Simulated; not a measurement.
# Cu2Te2, r2SCAN +U: a self-consistent calculation at fixed positions

Program: an electronic-structure code (development build), plane waves with its own PAW datasets. The cell is a known structure type with other elements put in, at an estimated volume. It was generated, and needn't be a real material.

## Input

Lengths are in Å, energies in eV and positions fractional. Keys for the starting density, mixing and convergence are left out.

```yaml
crystal:
  lattice:
    - [5.71599331, 2.85799665, 2.85799665]
    - [2.85799665, 5.71599331, 2.85799665]
    - [2.85799665, 2.85799665, 5.71599331]
  atoms:
    - { symbol: Cu, position: [0.0, 0.0, 0.0], spin: 2.33 }
    - { symbol: Cu, position: [0.5, 0.5, 0.5], spin: 2.33 }
    - { symbol: Te, position: [0.25, 0.25, 0.25], spin: 2.33 }
    - { symbol: Te, position: [0.75, 0.75, 0.75], spin: 2.33 }
kpoints:
  mp_grid: { grid: [5, 5, 5], shift: [0.5, 0.5, 0.5] }
magnetization:
  spin_polarized: true
scf:
  occupations: { method: gaussian, width: 0.0755 }
hamiltonian:
  pseudopotentials: { kind: paw }
  xc: r2scan
  hubbard:
    projectors: all-electron-ortho-atomic
    sites: [{ species: Cu, l: d, u_eff: 3.49 }]
basis:
  ecutwfc: 500
```

## Result

- Free energy: -27251.0101 eV per cell, -6812.7525 eV per atom (its zero depends on the PAW datasets)
- Valence electrons: 70
- Spin: collinear
- Total spin moment of the cell: about 0.2 μB

Electrons near each atom are the smooth valence density's integral over a sphere (radii in Å: Cu 1.40, Te 1.40). The spheres may overlap, only waves up to 11 Å⁻¹ are summed, and the values aren't ionic charges. The spin moments are the program's own, from other spheres that don't overlap.

| Atom | Electrons | Spin moment, μB |
|---|---|---|
| Cu 1 | 18.29 | 0.02 |
| Cu 2 | 18.29 | 0.02 |
| Te 3 | 13.94 | 0.04 |
| Te 4 | 13.94 | 0.04 |

Long-wave Fourier components of the smooth valence density, as the integral over the cell of the density times exp(-iG·r), in electrons:

| h k l | d, Å | Re | Im |
|---|---|---|---|
| 0 1 1 | 3.300 | 10.1 | 0.00 |
| 1 0 1 | 3.300 | 10.1 | 0.00 |
| 1 1 0 | 3.300 | 10.1 | 0.00 |
| 2 2 2 | 3.300 | 10.1 | 0.00 |
| 1 1 2 | 2.858 | 46.4 | 0.00 |
| 1 2 1 | 2.858 | 46.4 | 0.00 |
| 2 1 1 | 2.858 | 46.4 | 0.00 |
| 0 1 -1 | 2.021 | 35.2 | 0.00 |
| 1 0 -1 | 2.021 | 35.2 | 0.00 |
| 1 -1 0 | 2.021 | 35.2 | 0.00 |
| 2 3 3 | 2.021 | 35.2 | 0.00 |
| 3 2 3 | 2.021 | 35.2 | 0.00 |
| 3 3 2 | 2.021 | 35.2 | 0.00 |
| 0 0 2 | 1.723 | 10.5 | 0.00 |

This state isn't known to be the ground state.
